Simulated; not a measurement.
# Sr2Cu2O4, r2SCAN +U: a self-consistent calculation at fixed positions

Program: an electronic-structure code (development build), plane waves with its own PAW datasets. The cell matches entry 2002258 of the Crystallography Open Database, at 1.038 times its volume per atom.

## Input

Lengths are in Å, energies in eV and positions fractional. Keys for the starting density, mixing and convergence are left out.

```yaml
crystal:
  lattice:
    - [1.80479218, 8.26508753, 0.0]
    - [1.80479218, -8.26508753, 0.0]
    - [0.0, 0.0, -3.97003653]
  atoms:
    - { symbol: Sr, position: [0.3314, 0.6686, 0.75], spin: 0.0 }
    - { symbol: Sr, position: [0.6686, 0.3314, 0.25], spin: 0.0 }
    - { symbol: Cu, position: [0.061, 0.939, 0.75], spin: 1.0 }
    - { symbol: Cu, position: [0.939, 0.061, 0.25], spin: 1.0 }
    - { symbol: O, position: [0.945, 0.055, 0.75], spin: 0.0 }
    - { symbol: O, position: [0.055, 0.945, 0.25], spin: 0.0 }
    - { symbol: O, position: [0.178, 0.822, 0.75], spin: 0.0 }
    - { symbol: O, position: [0.822, 0.178, 0.25], spin: 0.0 }
kpoints:
  mp_grid: { grid: [5, 5, 5], shift: [0.5, 0.5, 0.0] }
magnetization:
  spin_polarized: true
scf:
  occupations: { method: fermi_dirac }
hamiltonian:
  pseudopotentials: { kind: paw }
  xc: r2scan
  hubbard:
    projectors: all-electron-ortho-atomic
    sites: [{ species: Cu, l: d, u_eff: 5.76 }]
basis:
  ecutwfc: 500
```

## Result

- Free energy: -22649.8498 eV per cell, -2831.2312 eV per atom (its zero depends on the PAW datasets)
- Energy extrapolated to zero smearing: -22649.8482 eV per cell
- Valence electrons: 82
- k-points at the start of the run: 27
- Spin: collinear
- Total spin moment of the cell: about 2.0 μB

Electrons near each atom are the smooth valence density's integral over a sphere (radii in Å: Sr 1.40, Cu 1.40, O 0.95). The spheres may overlap, only waves up to 11 Å⁻¹ are summed, and the values aren't ionic charges. The spin moments are the program's own, from other spheres that don't overlap.

| Atom | Electrons | Spin moment, μB |
|---|---|---|
| Sr 1 | 8.11 | 0.00 |
| Sr 2 | 8.11 | 0.00 |
| Cu 3 | 19.02 | 0.69 |
| Cu 4 | 19.02 | 0.69 |
| O 5 | 5.73 | 0.21 |
| O 6 | 5.73 | 0.21 |
| O 7 | 5.67 | 0.07 |
| O 8 | 5.67 | 0.07 |

Long-wave Fourier components of the smooth valence density, as its integral over the cell times exp(-iG·r), in electrons:

| h k l | d, Å | Re | Im |
|---|---|---|---|
| 1 -1 0 | 8.265 | 18.8 | 0.00 |
| 2 -2 0 | 4.133 | -5.12 | 0.00 |
| 1 -1 1 | 3.579 | 13.4 | 0.00 |
| 1 -1 -1 | 3.579 | -13.4 | 0.00 |
| 0 1 0 | 3.526 | 36.8 | 0.00 |
| 1 0 0 | 3.526 | 36.8 | 0.00 |
| 1 -2 0 | 3.019 | 16.8 | 0.00 |
| 2 -1 0 | 3.019 | 16.8 | 0.00 |
| 2 -2 1 | 2.863 | 18.7 | 0.00 |
| 2 -2 -1 | 2.863 | -18.7 | 0.00 |
| 3 -3 0 | 2.755 | -6.32 | 0.00 |
| 0 1 1 | 2.636 | -21.7 | 0.00 |
| 0 1 -1 | 2.636 | 21.7 | 0.00 |
| 1 0 1 | 2.636 | 21.7 | 0.00 |

This state isn't known to be the ground state.
